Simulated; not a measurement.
# IYbBi2O4, r2SCAN +U: a self-consistent calculation at fixed positions

Program: an electronic-structure code (development build), plane waves with its own PAW datasets. The cell is strained, with displaced atoms. It was generated, and needn't be a real material.

## Input

Lengths are in Å, energies in eV and positions fractional. Keys for the starting density, mixing and convergence are left out.

```yaml
crystal:
  lattice:
    - [3.767402, 0.036239, -0.008241]
    - [0.036239, 3.887421, 0.028819]
    - [-0.020305, 0.07101, 9.656413]
  atoms:
    - { symbol: I, position: [0.993052, 0.986923, 0.496581] }
    - { symbol: Yb, position: [0.988631, 0.989695, 0.998407] }
    - { symbol: Bi, position: [0.489888, 0.484296, 0.742717] }
    - { symbol: Bi, position: [0.513771, 0.501014, 0.249545] }
    - { symbol: O, position: [0.485979, 0.000137, 0.859011] }
    - { symbol: O, position: [0.996909, 0.49657, 0.850644] }
    - { symbol: O, position: [0.507306, 0.985742, 0.133543] }
    - { symbol: O, position: [0.013057, 0.496573, 0.132293] }
kpoints:
  mp_grid: { grid: [5, 5, 2], shift: [0.5, 0.5, 0.0] }
magnetization:
  spin_polarized: true
scf:
  occupations: { method: fermi_dirac }
hamiltonian:
  pseudopotentials: { kind: paw }
  xc: r2scan
  hubbard:
    projectors: all-electron-ortho-atomic
    sites: [{ species: Yb, l: f, u_eff: 3.47 }]
    double_counting: amf
basis:
  ecutwfc: 500
```

## Result

- Free energy: -48436.6268 eV per cell, -6054.5783 eV per atom (its zero depends on the PAW datasets)
- Energy extrapolated to zero smearing: -48436.6268 eV per cell
- Valence electrons: 95
- k-points at the start of the run: 26
- Spin: collinear
- Total spin moment of the cell: about -1.0 μB

Electrons near each atom are the smooth valence density's integral over a sphere (radii in Å: I 1.40, Yb 1.40, Bi 1.40, O 0.95). The spheres may overlap, only waves up to 11 Å⁻¹ are summed, and the values aren't ionic charges. The spin moments are the program's own, from other spheres that don't overlap.

| Atom | Electrons | Spin moment, μB |
|---|---|---|
| I 1 | 15.16 | 0.00 |
| Yb 2 | 21.98 | -0.98 |
| Bi 3 | 12.81 | 0.00 |
| Bi 4 | 12.76 | 0.00 |
| O 5 | 5.76 | 0.00 |
| O 6 | 5.77 | 0.00 |
| O 7 | 5.77 | 0.00 |
| O 8 | 5.77 | 0.00 |

Eigenvalues of the Hubbard occupation matrices (spin up; spin down):

- Yb 2 4f: 0.03 1.00 1.00 1.00 1.00 1.00 1.00; 1.00 1.00 1.00 1.00 1.00 1.00 1.00

Long-wave Fourier components of the smooth valence density, as its integral over the cell times exp(-iG·r), in electrons:

| h k l | d, Å | Re | Im |
|---|---|---|---|
| 0 0 1 | 9.655 | 21.2 | 0.46 |
| 0 0 2 | 4.828 | 7.59 | -0.39 |
| 0 1 0 | 3.887 | 11.2 | 1.54 |
| 1 0 0 | 3.767 | 11.2 | 1.52 |
| 0 1 1 | 3.624 | 8.27 | 0.21 |
| 0 1 -1 | 3.587 | 5.68 | 0.61 |
| 1 0 -1 | 3.515 | 5.08 | 0.31 |
| 1 0 1 | 3.504 | 8.04 | 0.58 |
| 0 0 3 | 3.219 | -8.97 | -2.02 |
| 0 1 2 | 3.050 | 43.2 | 4.34 |
| 0 1 -2 | 3.006 | 42.1 | 0.92 |
| 1 0 -2 | 2.976 | 41.3 | 0.04 |
| 1 0 2 | 2.963 | 41.2 | 2.89 |
| 1 1 0 | 2.731 | 21.3 | 3.26 |

This state isn't known to be the ground state.
